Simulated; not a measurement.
# Ge2Lu2Au2, PBE: a self-consistent calculation at fixed positions

Program: an electronic-structure code (development build), plane waves with its own PAW datasets. The cell is a slab in vacuum. It was generated, and needn't be a real material.

## Input

Lengths are in Å, energies in eV and positions fractional. Keys for the starting density, mixing and convergence are left out.

```yaml
crystal:
  lattice:
    - [4.408955, 0.0, 0.0]
    - [0.003781, -7.168543, 0.0]
    - [0.0, 0.0, 19.7020864]
  atoms:
    - { symbol: Ge, position: [0.543556, 0.287551, 0.43142639] }
    - { symbol: Ge, position: [0.05492, 0.803673, 0.49896914] }
    - { symbol: Lu, position: [0.565703, 0.005816, 0.56857361] }
    - { symbol: Lu, position: [0.551985, 0.48598, 0.5622628] }
    - { symbol: Au, position: [0.579891, 0.722001, 0.43793958] }
    - { symbol: Au, position: [0.075888, 0.208602, 0.49633738] }
kpoints:
  mp_grid: { grid: [4, 3, 1], shift: [0.0, 0.0, 0.0] }
magnetization:
  spin_polarized: false
scf:
  occupations: { method: gaussian, width: 0.1027 }
  lower_state_search: "off"
hamiltonian:
  pseudopotentials: { kind: paw }
  xc: pbe
efield:
  axis: 3
  dipole_correction: true
  amplitude: 0.174
basis:
  ecutwfc: 420
```

## Result

- Free energy: -64351.2886 eV per cell, -10725.2148 eV per atom (its zero depends on the PAW datasets)
- Energy extrapolated to zero smearing: -64351.2600 eV per cell
- Valence electrons: 116
- k-points at the start of the run: 7
- Spin: not polarised

Electrons near each atom are the smooth valence density's integral over a sphere (radii in Å: Ge 1.40, Lu 1.40, Au 1.40). The spheres may overlap, only waves up to 11 Å⁻¹ are summed, and the values aren't ionic charges.

| Atom | Electrons |
|---|---|
| Ge 1 | 12.72 |
| Ge 2 | 12.89 |
| Lu 3 | 22.73 |
| Lu 4 | 22.66 |
| Au 5 | 17.81 |
| Au 6 | 17.89 |

Long-wave Fourier components of the smooth valence density, as its integral over the cell times exp(-iG·r), in electrons:

| h k l | d, Å | Re | Im |
|---|---|---|---|
| 0 0 1 | 19.702 | -108 | 6.18 |
| 0 0 2 | 9.851 | 85.6 | -10.9 |
| 0 1 0 | 7.168 | 2.77 | -2.97 |
| 0 1 1 | 6.737 | -0.86 | 5.94 |
| 0 1 -1 | 6.737 | -4.90 | -0.31 |
| 0 0 3 | 6.567 | -55.1 | 13.2 |
| 0 1 2 | 5.796 | -0.45 | -7.67 |
| 0 1 -2 | 5.796 | 6.90 | 2.86 |
| 0 0 4 | 4.926 | 23.2 | -13.0 |
| 0 1 3 | 4.842 | 0.88 | 7.71 |
| 0 1 -3 | 4.842 | -8.50 | -3.90 |
| 1 0 0 | 4.409 | -37.7 | 14.1 |
| 1 0 1 | 4.303 | 30.4 | -17.7 |
| 1 0 -1 | 4.303 | 34.3 | -6.28 |

This state isn't known to be the ground state.
